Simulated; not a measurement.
# Ta2S4Sn2, PBE: a self-consistent calculation at fixed positions

Program: an electronic-structure code (development build), plane waves with its own PAW datasets. The cell is strained, with displaced atoms. It was generated, and needn't be a real material.

## Input

Lengths are in Å, energies in eV and positions fractional. Keys for the starting density, mixing and convergence are left out.

```yaml
crystal:
  lattice:
    - [1.622628, 2.829202, 0.088231]
    - [-1.767274, 2.912714, 0.092752]
    - [-0.023848, 0.551091, 17.917045]
  atoms:
    - { symbol: Ta, position: [0.329317, 0.426176, 0.2448] }
    - { symbol: Ta, position: [0.695064, 0.705175, 0.764721] }
    - { symbol: S, position: [0.959426, 0.040358, 0.159522] }
    - { symbol: S, position: [0.010387, 0.908528, 0.667528] }
    - { symbol: S, position: [0.894456, 0.15338, 0.343726] }
    - { symbol: S, position: [0.021239, 0.006011, 0.836312] }
    - { symbol: Sn, position: [0.926225, 0.053873, 0.999379] }
    - { symbol: Sn, position: [0.027649, 0.987359, 0.497004] }
kpoints:
  mp_grid: { grid: [6, 6, 1], shift: [0.0, 0.0, 0.5] }
magnetization:
  spin_polarized: false
scf:
  occupations: { method: fermi_dirac }
  lower_state_search: "off"
hamiltonian:
  pseudopotentials: { kind: paw }
  xc: pbe
basis:
  ecutwfc: 420
```

## Result

- Free energy: -35525.6167 eV per cell, -4440.7021 eV per atom (its zero depends on the PAW datasets)
- Energy extrapolated to zero smearing: -35525.5574 eV per cell
- Valence electrons: 78
- k-points at the start of the run: 20
- Spin: not polarised

Electrons near each atom are the smooth valence density's integral over a sphere (radii in Å: Ta 1.40, S 1.32, Sn 1.40). The spheres may overlap, only waves up to 11 Å⁻¹ are summed, and the values aren't ionic charges.

| Atom | Electrons |
|---|---|
| Ta 1 | 11.27 |
| Ta 2 | 11.66 |
| S 3 | 5.56 |
| S 4 | 5.47 |
| S 5 | 5.38 |
| S 6 | 5.81 |
| Sn 7 | 12.07 |
| Sn 8 | 12.06 |

Long-wave Fourier components of the smooth valence density, as the integral over the cell of the density times exp(-iG·r), in electrons:

| h k l | d, Å | Re | Im |
|---|---|---|---|
| 0 0 1 | 17.891 | 1.60 | 0.05 |
| 0 0 2 | 8.945 | -7.39 | 2.20 |
| 0 0 3 | 5.964 | -3.93 | -1.59 |
| 0 0 4 | 4.473 | 29.0 | -0.74 |
| 0 0 5 | 3.578 | 4.79 | -0.78 |
| 0 0 6 | 2.982 | 14.6 | 2.60 |
| 0 1 0 | 2.981 | 16.7 | -0.10 |
| 0 1 1 | 2.956 | -12.4 | 1.92 |
| 0 1 -1 | 2.925 | 12.3 | -7.24 |
| 1 1 0 | 2.864 | 19.7 | 2.87 |
| 0 1 2 | 2.856 | 19.6 | -4.75 |
| 1 1 1 | 2.856 | 8.17 | -4.21 |
| 1 0 0 | 2.854 | 18.4 | 4.18 |
| 1 0 1 | 2.832 | -9.66 | 5.87 |

This state isn't known to be the ground state.
